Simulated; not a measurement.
# Al2BPt2, PBE: a self-consistent calculation at fixed positions

Program: an electronic-structure code (development build), plane waves with its own PAW datasets. The cell is a known structure type with other elements put in, at an estimated volume. It was generated, and needn't be a real material.

## Input

Lengths are in Å, energies in eV and positions fractional. Keys for the starting density, mixing and convergence are left out.

```yaml
crystal:
  lattice:
    - [0.0, 3.718561, 0.0]
    - [3.718561, 0.0, 0.0]
    - [1.85928, 1.85928, -4.512314]
  atoms:
    - { symbol: Al, position: [0.37, 0.37, 0.26] }
    - { symbol: Al, position: [0.63, 0.63, 0.74] }
    - { symbol: B, position: [0.0, 0.0, 0.0] }
    - { symbol: Pt, position: [0.75, 0.25, 0.5] }
    - { symbol: Pt, position: [0.25, 0.75, 0.5] }
kpoints:
  mp_grid: { grid: [5, 5, 4], shift: [0.0, 0.0, 0.5] }
magnetization:
  spin_polarized: false
scf:
  occupations: { method: fermi_dirac, width: 0.0246 }
  lower_state_search: "off"
hamiltonian:
  pseudopotentials: { kind: paw }
  xc: pbe
basis:
  ecutwfc: 420
```

## Result

- Free energy: -26268.8901 eV per cell, -5253.7780 eV per atom (its zero depends on the PAW datasets)
- Energy extrapolated to zero smearing: -26268.8874 eV per cell
- Valence electrons: 45
- k-points at the start of the run: 30
- Spin: not polarised

Electrons near each atom are the smooth valence density's integral over a sphere (radii in Å: Al 1.40, B 1.15, Pt 1.40). The spheres may overlap, only waves up to 11 Å⁻¹ are summed, and the values aren't ionic charges.

| Atom | Electrons |
|---|---|
| Al 1 | 4.30 |
| Al 2 | 4.30 |
| B 3 | 2.18 |
| Pt 4 | 18.01 |
| Pt 5 | 18.01 |

Long-wave Fourier components of the smooth valence density, as its integral over the cell times exp(-iG·r), in electrons:

| h k l | d, Å | Re | Im |
|---|---|---|---|
| 0 0 1 | 4.512 | -26.6 | 0.00 |
| 0 1 0 | 3.438 | 0.34 | 0.00 |
| 0 1 1 | 3.438 | 0.34 | 0.00 |
| 1 0 0 | 3.438 | 0.34 | 0.00 |
| 1 0 1 | 3.438 | 0.34 | 0.00 |
| 1 1 1 | 2.629 | -17.5 | 0.00 |
| 1 -1 0 | 2.629 | -17.5 | 0.00 |
| 0 1 2 | 2.339 | 0.95 | 0.00 |
| 0 1 -1 | 2.339 | 0.95 | 0.00 |
| 1 0 2 | 2.339 | 0.95 | 0.00 |
| 1 0 -1 | 2.339 | 0.95 | 0.00 |
| 1 1 0 | 2.272 | 16.2 | 0.00 |
| 1 1 2 | 2.272 | 16.2 | 0.00 |
| 1 -1 1 | 2.272 | 16.2 | 0.00 |

This state isn't known to be the ground state.
